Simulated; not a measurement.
# GeAg2LiBe2S2, PBE: a self-consistent calculation at fixed positions

Program: an electronic-structure code (development build), plane waves with its own PAW datasets. The cell is a stack of two films. It was generated, and needn't be a real material.

## Input

Lengths are in Å, energies in eV and positions fractional. Keys for the starting density, mixing and convergence are left out.

```yaml
crystal:
  lattice:
    - [4.016319, 0.021411, -0.003315]
    - [1.989617, -3.443398, -0.000135]
    - [-0.0081, -0.004294, 9.892227]
  atoms:
    - { symbol: Ge, position: [0.568887, 0.169382, 0.183158] }
    - { symbol: Ag, position: [0.87167, 0.516291, 0.304466] }
    - { symbol: Ag, position: [0.262124, 0.830035, 0.065457] }
    - { symbol: Li, position: [0.234141, 0.826854, 0.427509] }
    - { symbol: Be, position: [0.695788, 0.747599, 0.610522] }
    - { symbol: Be, position: [0.044356, 0.107875, 0.836777] }
    - { symbol: S, position: [0.997396, 0.124767, 0.663396] }
    - { symbol: S, position: [0.356389, 0.437105, 0.896706] }
kpoints:
  mp_grid: { grid: [5, 5, 2], shift: [0.0, 0.5, 0.5] }
magnetization:
  spin_polarized: false
scf:
  occupations: { method: fermi_dirac }
  lower_state_search: "off"
hamiltonian:
  pseudopotentials: { kind: paw }
  xc: pbe
basis:
  ecutwfc: 420
```

## Result

- Free energy: -21669.4720 eV per cell, -2708.6840 eV per atom (its zero depends on the PAW datasets)
- Energy extrapolated to zero smearing: -21669.4447 eV per cell
- Valence electrons: 71
- k-points at the start of the run: 25
- Spin: not polarised

Electrons near each atom are the smooth valence density's integral over a sphere (radii in Å: Ge 1.40, Ag 1.40, Li 1.40, Be 1.31, S 1.32). The spheres may overlap, only waves up to 11 Å⁻¹ are summed, and the values aren't ionic charges.

| Atom | Electrons |
|---|---|
| Ge 1 | 13.00 |
| Ag 2 | 18.20 |
| Ag 3 | 18.42 |
| Li 4 | 2.76 |
| Be 5 | 1.47 |
| Be 6 | 2.51 |
| S 7 | 5.57 |
| S 8 | 5.49 |

Long-wave Fourier components of the smooth valence density, as its integral over the cell times exp(-iG·r), in electrons:

| h k l | d, Å | Re | Im |
|---|---|---|---|
| 0 0 1 | 9.892 | 14.7 | -27.2 |
| 0 0 2 | 4.946 | -9.24 | -8.21 |
| 1 0 0 | 3.488 | 1.05 | -3.44 |
| 1 1 0 | 3.456 | 5.06 | -6.86 |
| 0 1 0 | 3.454 | -1.31 | 2.87 |
| 0 0 3 | 3.297 | 7.28 | -1.11 |
| 1 0 -1 | 3.292 | -18.6 | -16.5 |
| 1 0 1 | 3.288 | -2.45 | -12.6 |
| 1 1 -1 | 3.264 | 13.5 | -3.15 |
| 0 1 1 | 3.262 | 9.76 | 10.3 |
| 1 1 1 | 3.262 | 10.3 | 11.6 |
| 0 1 -1 | 3.260 | 7.29 | -1.02 |
| 1 0 -2 | 2.853 | 4.58 | -28.3 |
| 1 0 2 | 2.848 | -10.9 | -9.62 |

This state isn't known to be the ground state.
